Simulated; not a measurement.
# Bi2Fe2O6, PBE +U: a self-consistent calculation at fixed positions

Program: an electronic-structure code (development build), plane waves with its own PAW datasets. The cell matches entry 2102915 of the Crystallography Open Database, at 1.000 times its volume per atom.

## Input

Lengths are in Å, energies in eV and positions fractional. Keys for the starting density, mixing and convergence are left out.

```yaml
crystal:
  lattice:
    - [2.8008172, 1.61705706, 4.6490753]
    - [-2.8008172, 1.61705706, 4.6490753]
    - [0.0, -3.23411412, 4.6490753]
  atoms:
    - { symbol: Bi, position: [0.0, 0.0, 0.0] }
    - { symbol: Bi, position: [0.5, 0.5, 0.5] }
    - { symbol: Fe, position: [0.22153, 0.22153, 0.22153] }
    - { symbol: Fe, position: [0.72153, 0.72153, 0.72153] }
    - { symbol: O, position: [0.40139, 0.52219, 0.93599] }
    - { symbol: O, position: [0.93599, 0.40139, 0.52219] }
    - { symbol: O, position: [0.52219, 0.93599, 0.40139] }
    - { symbol: O, position: [0.43599, 0.02219, 0.90139] }
    - { symbol: O, position: [0.02219, 0.90139, 0.43599] }
    - { symbol: O, position: [0.90139, 0.43599, 0.02219] }
kpoints:
  mp_grid: { grid: [4, 4, 4], shift: [0.0, 0.0, 0.0] }
magnetization:
  spin_polarized: true
scf:
  occupations: { method: fermi_dirac }
hamiltonian:
  pseudopotentials: { kind: paw }
  xc: pbe
  hubbard:
    projectors: all-electron-ortho-atomic
    sites:
      - { species: Fe, l: d, u_eff: 5.53 }
      - { species: O, l: p, u_eff: 3.76 }
basis:
  ecutwfc: 420
```

## Result

- Free energy: -37143.2302 eV per cell, -3714.3230 eV per atom (its zero depends on the PAW datasets)
- Energy extrapolated to zero smearing: -37143.2302 eV per cell
- Valence electrons: 98
- k-points at the start of the run: 36 (the crystal's symmetry wasn't imposed)
- Spin: collinear
- Total spin moment of the cell: about 0.0 μB

Electrons near each atom are the smooth valence density's integral over a sphere (radii in Å: Bi 1.40, Fe 1.40, O 0.95). The spheres may overlap, only waves up to 11 Å⁻¹ are summed, and the values aren't ionic charges. The spin moments are the program's own, from other spheres that don't overlap.

| Atom | Electrons | Spin moment, μB |
|---|---|---|
| Bi 1 | 12.56 | 0.00 |
| Bi 2 | 12.56 | 0.00 |
| Fe 3 | 15.68 | 3.98 |
| Fe 4 | 15.68 | -3.98 |
| O 5 | 5.75 | 0.04 |
| O 6 | 5.75 | 0.04 |
| O 7 | 5.75 | 0.04 |
| O 8 | 5.75 | -0.04 |
| O 9 | 5.75 | -0.04 |
| O 10 | 5.75 | -0.04 |

Long-wave Fourier components of the smooth valence density, as its integral over the cell times exp(-iG·r), in electrons:

| h k l | d, Å | Re | Im |
|---|---|---|---|
| 1 1 0 | 3.982 | -10.1 | -15.6 |
| 0 1 1 | 3.982 | -10.1 | -15.6 |
| 1 0 1 | 3.982 | -10.1 | -15.6 |
| 1 1 2 | 2.831 | 26.3 | 7.95 |
| 1 2 1 | 2.831 | 26.3 | 7.95 |
| 2 1 1 | 2.831 | 26.3 | 7.95 |
| 0 1 -1 | 2.801 | 26.2 | 0.00 |
| 1 0 -1 | 2.801 | 26.2 | 0.00 |
| 1 -1 0 | 2.801 | 26.2 | 0.00 |
| 1 0 2 | 2.399 | 8.39 | -6.84 |
| 0 1 2 | 2.399 | -8.39 | 6.84 |
| 1 2 0 | 2.399 | -8.39 | 6.84 |
| 2 1 0 | 2.399 | 8.39 | -6.84 |
| 0 2 1 | 2.399 | 8.39 | -6.84 |

This state isn't known to be the ground state.
